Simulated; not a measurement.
# Ga2Zn2O8, PBE: a self-consistent calculation at fixed positions

Program: an electronic-structure code (development build), plane waves with its own PAW datasets. The cell is a known structure type with other elements put in, then strained and with its atoms displaced. It was generated, and needn't be a real material.

## Input

Lengths are in Å, energies in eV and positions fractional. Keys for the starting density, mixing and convergence are left out.

```yaml
crystal:
  lattice:
    - [0.000313, 4.783839, 0.030781]
    - [4.760517, 0.000313, -0.056818]
    - [2.44175, 2.358848, -5.166708]
  atoms:
    - { symbol: Ga, position: [0.00404, 0.001825, 0.990271] }
    - { symbol: Ga, position: [0.752118, 0.245179, 0.509036] }
    - { symbol: Zn, position: [0.51139, 0.496808, 0.989505] }
    - { symbol: Zn, position: [0.253667, 0.756067, 0.492114] }
    - { symbol: O, position: [0.267307, 0.347257, 0.824957] }
    - { symbol: O, position: [0.114233, 0.1727, 0.318235] }
    - { symbol: O, position: [0.904865, 0.820439, 0.829322] }
    - { symbol: O, position: [0.572534, 0.494851, 0.333145] }
    - { symbol: O, position: [0.495312, 0.909132, 0.660863] }
    - { symbol: O, position: [0.634404, 0.067233, 0.18808] }
    - { symbol: O, position: [0.835979, 0.412041, 0.679112] }
    - { symbol: O, position: [0.19533, 0.757696, 0.156303] }
kpoints:
  mp_grid: { grid: [4, 4, 4], shift: [0.5, 0.5, 0.0] }
magnetization:
  spin_polarized: false
scf:
  occupations: { method: fermi_dirac }
  lower_state_search: "off"
hamiltonian:
  pseudopotentials: { kind: paw }
  xc: pbe
basis:
  ecutwfc: 420
```

## Result

- Free energy: -18727.9024 eV per cell, -1560.6585 eV per atom (its zero depends on the PAW datasets)
- Energy extrapolated to zero smearing: -18727.6365 eV per cell
- Valence electrons: 98
- k-points at the start of the run: 32
- Spin: not polarised

Electrons near each atom are the smooth valence density's integral over a sphere (radii in Å: Ga 1.40, Zn 1.40, O 0.95). The spheres may overlap, only waves up to 11 Å⁻¹ are summed, and the values aren't ionic charges.

| Atom | Electrons |
|---|---|
| Ga 1 | 14.25 |
| Ga 2 | 14.57 |
| Zn 3 | 11.45 |
| Zn 4 | 11.44 |
| O 5 | 5.61 |
| O 6 | 5.56 |
| O 7 | 5.62 |
| O 8 | 5.58 |
| O 9 | 5.64 |
| O 10 | 5.55 |
| O 11 | 5.65 |
| O 12 | 5.60 |

Long-wave Fourier components of the smooth valence density, as its integral over the cell times exp(-iG·r), in electrons:

| h k l | d, Å | Re | Im |
|---|---|---|---|
| 0 0 1 | 5.152 | -0.07 | 1.43 |
| 0 1 1 | 4.361 | 1.75 | 1.22 |
| 1 0 0 | 4.360 | -0.55 | 1.11 |
| 1 0 1 | 4.318 | 0.04 | -0.55 |
| 0 1 0 | 4.282 | 2.83 | -2.22 |
| 1 1 1 | 3.375 | -0.54 | 1.03 |
| 1 -1 0 | 3.373 | -0.16 | -0.92 |
| 1 -1 -1 | 2.857 | 33.6 | -2.43 |
| 1 1 2 | 2.833 | 32.6 | 0.60 |
| 0 1 2 | 2.817 | 4.22 | -4.32 |
| 1 1 0 | 2.813 | 31.8 | -1.33 |
| 1 0 -1 | 2.807 | 7.58 | -6.23 |
| 1 -1 1 | 2.789 | 33.0 | -0.41 |
| 1 0 2 | 2.773 | 5.56 | 4.51 |

This state isn't known to be the ground state.
